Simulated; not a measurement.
# NdN, PBE: a self-consistent calculation at fixed positions

Program: an electronic-structure code (development build), plane waves with its own PAW datasets. The cell is a known structure type with other elements put in, then strained and with its atoms displaced. It was generated, and needn't be a real material.

## Input

Lengths are in Å, energies in eV and positions fractional. Keys for the starting density, mixing and convergence are left out.

```yaml
crystal:
  lattice:
    - [0.011494, 2.499202, 2.495869]
    - [2.491685, 0.014559, 2.492803]
    - [2.501135, 2.505587, 0.005109]
  atoms:
    - { symbol: Nd, position: [0.970794, 0.012792, 0.053324] }
    - { symbol: "N", position: [0.498597, 0.522338, 0.489733] }
kpoints:
  mp_grid: { grid: [6, 6, 6], shift: [0.5, 0.5, 0.5] }
magnetization:
  spin_polarized: false
scf:
  occupations: { method: fermi_dirac }
  lower_state_search: "off"
hamiltonian:
  pseudopotentials: { kind: paw }
  xc: pbe
basis:
  ecutwfc: 420
```

## Result

- Free energy: -7716.4006 eV per cell, -3858.2003 eV per atom (its zero depends on the PAW datasets)
- Energy extrapolated to zero smearing: -7716.1731 eV per cell
- Valence electrons: 19
- k-points at the start of the run: 108
- Spin: not polarised

Electrons near each atom are the smooth valence density's integral over a sphere (radii in Å: Nd 1.40, N 1.02). The spheres may overlap, only waves up to 11 Å⁻¹ are summed, and the values aren't ionic charges.

| Atom | Electrons |
|---|---|
| Nd 1 | 11.70 |
| N 2 | 4.80 |

Long-wave Fourier components of the smooth valence density, as its integral over the cell times exp(-iG·r), in electrons:

| h k l | d, Å | Re | Im |
|---|---|---|---|
| 1 1 1 | 2.890 | 2.70 | -1.21 |
| 0 0 1 | 2.882 | 2.50 | -2.26 |
| 1 0 0 | 2.872 | 2.72 | 1.10 |
| 0 1 0 | 2.868 | 2.83 | -0.03 |
| 1 0 1 | 2.495 | 7.79 | -0.52 |
| 1 1 0 | 2.492 | 7.79 | 0.11 |
| 0 1 1 | 2.491 | 7.41 | -2.19 |
| 1 1 2 | 1.770 | 3.35 | -1.12 |
| 2 1 1 | 1.766 | 3.64 | -0.19 |
| 1 2 1 | 1.762 | 3.49 | -0.95 |
| 1 0 -1 | 1.761 | 3.35 | 0.93 |
| 0 1 -1 | 1.760 | 3.52 | 0.19 |
| 1 -1 0 | 1.755 | 3.49 | 0.76 |
| 2 1 2 | 1.509 | -0.06 | -0.40 |

This state isn't known to be the ground state.
